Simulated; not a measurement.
# Cs4F4, PBE: a self-consistent calculation at fixed positions

Program: an electronic-structure code (development build), plane waves with its own PAW datasets. The cell is strained, with displaced atoms. It was generated, and needn't be a real material.

## Input

Lengths are in Å, energies in eV and positions fractional. Keys for the starting density, mixing and convergence are left out.

```yaml
crystal:
  lattice:
    - [-3.069708, 2.988313, 5.987909]
    - [3.044061, -2.989403, 5.975631]
    - [3.070467, 3.00244, -0.006684]
  atoms:
    - { symbol: Cs, position: [0.999591, 0.996854, 0.988928] }
    - { symbol: Cs, position: [0.997142, 0.502674, 0.507315] }
    - { symbol: Cs, position: [0.505603, 0.99363, 0.492998] }
    - { symbol: Cs, position: [0.504089, 0.493902, 0.011482] }
    - { symbol: F, position: [0.261137, 0.246248, 0.019193] }
    - { symbol: F, position: [0.260177, 0.741247, 0.46918] }
    - { symbol: F, position: [0.729917, 0.244413, 0.494841] }
    - { symbol: F, position: [0.744085, 0.768389, 0.016864] }
kpoints:
  mp_grid: { grid: [3, 3, 4], shift: [0.5, 0.0, 0.5] }
magnetization:
  spin_polarized: false
scf:
  occupations: { method: fermi_dirac }
  lower_state_search: "off"
hamiltonian:
  pseudopotentials: { kind: paw }
  xc: pbe
basis:
  ecutwfc: 420
```

## Result

- Free energy: -25926.3691 eV per cell, -3240.7961 eV per atom (its zero depends on the PAW datasets)
- Energy extrapolated to zero smearing: -25926.3691 eV per cell
- Valence electrons: 64
- k-points at the start of the run: 18
- Spin: not polarised

Electrons near each atom are the smooth valence density's integral over a sphere (radii in Å: Cs 1.40, F 0.96). The spheres may overlap, only waves up to 11 Å⁻¹ are summed, and the values aren't ionic charges.

| Atom | Electrons |
|---|---|
| Cs 1 | 6.70 |
| Cs 2 | 6.70 |
| Cs 3 | 6.72 |
| Cs 4 | 6.71 |
| F 5 | 6.66 |
| F 6 | 6.66 |
| F 7 | 6.67 |
| F 8 | 6.67 |

Long-wave Fourier components of the smooth valence density, as the integral over the cell of the density times exp(-iG·r), in electrons:

| h k l | d, Å | Re | Im |
|---|---|---|---|
| 1 0 0 | 6.965 | -2.13 | 0.54 |
| 0 1 0 | 6.946 | 0.85 | 0.22 |
| 1 1 0 | 5.982 | -0.06 | 2.07 |
| 0 0 1 | 4.293 | 0.03 | -2.90 |
| 1 -1 0 | 4.274 | -0.02 | 0.35 |
| 1 0 -1 | 3.688 | 1.58 | -1.31 |
| 0 1 1 | 3.679 | 1.83 | -0.05 |
| 0 1 -1 | 3.626 | 0.07 | -0.41 |
| 1 0 1 | 3.622 | -0.55 | 0.97 |
| 2 1 0 | 3.618 | -1.71 | -0.31 |
| 1 2 0 | 3.610 | -0.15 | -0.06 |
| 1 1 -1 | 3.493 | -8.19 | 0.00 |
| 1 1 1 | 3.483 | -8.02 | -0.02 |
| 2 0 0 | 3.482 | -8.11 | -0.66 |

This state isn't known to be the ground state.
